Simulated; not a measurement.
# O6Ge2Au2, a composed functional: a self-consistent calculation at fixed positions

Program: an electronic-structure code (development build), plane waves with its own PAW datasets. The cell is a known structure type with other elements put in, then strained and with its atoms displaced. It was generated, and needn't be a real material.

## Input

Lengths are in Å, energies in eV and positions fractional. Keys for the starting density, mixing and convergence are left out.

```yaml
crystal:
  lattice:
    - [5.403572, -0.151693, -0.11701]
    - [-2.833156, 4.637195, 0.064373]
    - [-0.023864, -3.034443, 4.935827]
  atoms:
    - { symbol: O, position: [0.556971, 0.476625, 0.794755] }
    - { symbol: O, position: [0.281604, 0.791181, 0.733102] }
    - { symbol: O, position: [0.97183, 0.252856, 0.791873] }
    - { symbol: O, position: [0.395931, 0.483758, 0.196715] }
    - { symbol: O, position: [0.670424, 0.121896, 0.189962] }
    - { symbol: O, position: [0.084558, 0.761013, 0.17452] }
    - { symbol: Ge, position: [0.398931, 0.707828, 0.03937] }
    - { symbol: Ge, position: [0.610478, 0.287636, 0.984157] }
    - { symbol: Au, position: [0.118722, 0.24278, 0.400096] }
    - { symbol: Au, position: [0.850678, 0.73608, 0.605571] }
kpoints:
  mp_grid: { grid: [4, 5, 4], shift: [0.0, 0.0, 0.5] }
magnetization:
  spin_polarized: false
scf:
  occupations: { method: fermi_dirac }
  lower_state_search: "off"
hamiltonian:
  pseudopotentials: { kind: paw }
  xc: { exchange: { rpw86: 0.82, b88: 0.18 }, correlation: pbe }
basis:
  ecutwfc: 420
```

## Result

- Free energy: -38512.7750 eV per cell, -3851.2775 eV per atom (its zero depends on the PAW datasets)
- Energy extrapolated to zero smearing: -38512.6698 eV per cell
- Valence electrons: 102
- k-points at the start of the run: 40
- Spin: not polarised

Electrons near each atom are the smooth valence density's integral over a sphere (radii in Å: O 0.95, Ge 1.40, Au 1.40). The spheres may overlap, only waves up to 11 Å⁻¹ are summed, and the values aren't ionic charges.

| Atom | Electrons |
|---|---|
| O 1 | 5.68 |
| O 2 | 5.60 |
| O 3 | 5.54 |
| O 4 | 5.71 |
| O 5 | 5.88 |
| O 6 | 5.56 |
| Ge 7 | 14.65 |
| Ge 8 | 13.45 |
| Au 9 | 17.67 |
| Au 10 | 17.67 |

Long-wave Fourier components of the smooth valence density, as its integral over the cell times exp(-iG·r), in electrons:

| h k l | d, Å | Re | Im |
|---|---|---|---|
| 0 0 1 | 4.936 | 6.59 | -0.35 |
| 1 -1 0 | 4.585 | 8.35 | 2.94 |
| 0 1 -1 | 4.354 | 5.71 | 2.13 |
| 1 0 0 | 4.288 | -0.92 | -1.22 |
| 1 -1 1 | 3.935 | -12.1 | 1.32 |
| 1 0 -1 | 3.929 | -18.1 | -1.61 |
| 0 1 0 | 3.881 | -10.7 | 0.07 |
| 1 -1 -1 | 2.980 | -31.4 | -2.02 |
| 0 1 -2 | 2.872 | -32.8 | -1.33 |
| 1 0 1 | 2.816 | -36.5 | 1.75 |
| 1 -2 1 | 2.713 | 25.0 | -1.90 |
| 2 -1 0 | 2.696 | 28.8 | 2.32 |
| 1 1 -1 | 2.584 | 23.1 | 5.19 |
| 1 0 -2 | 2.522 | -14.5 | -0.69 |

This state isn't known to be the ground state.
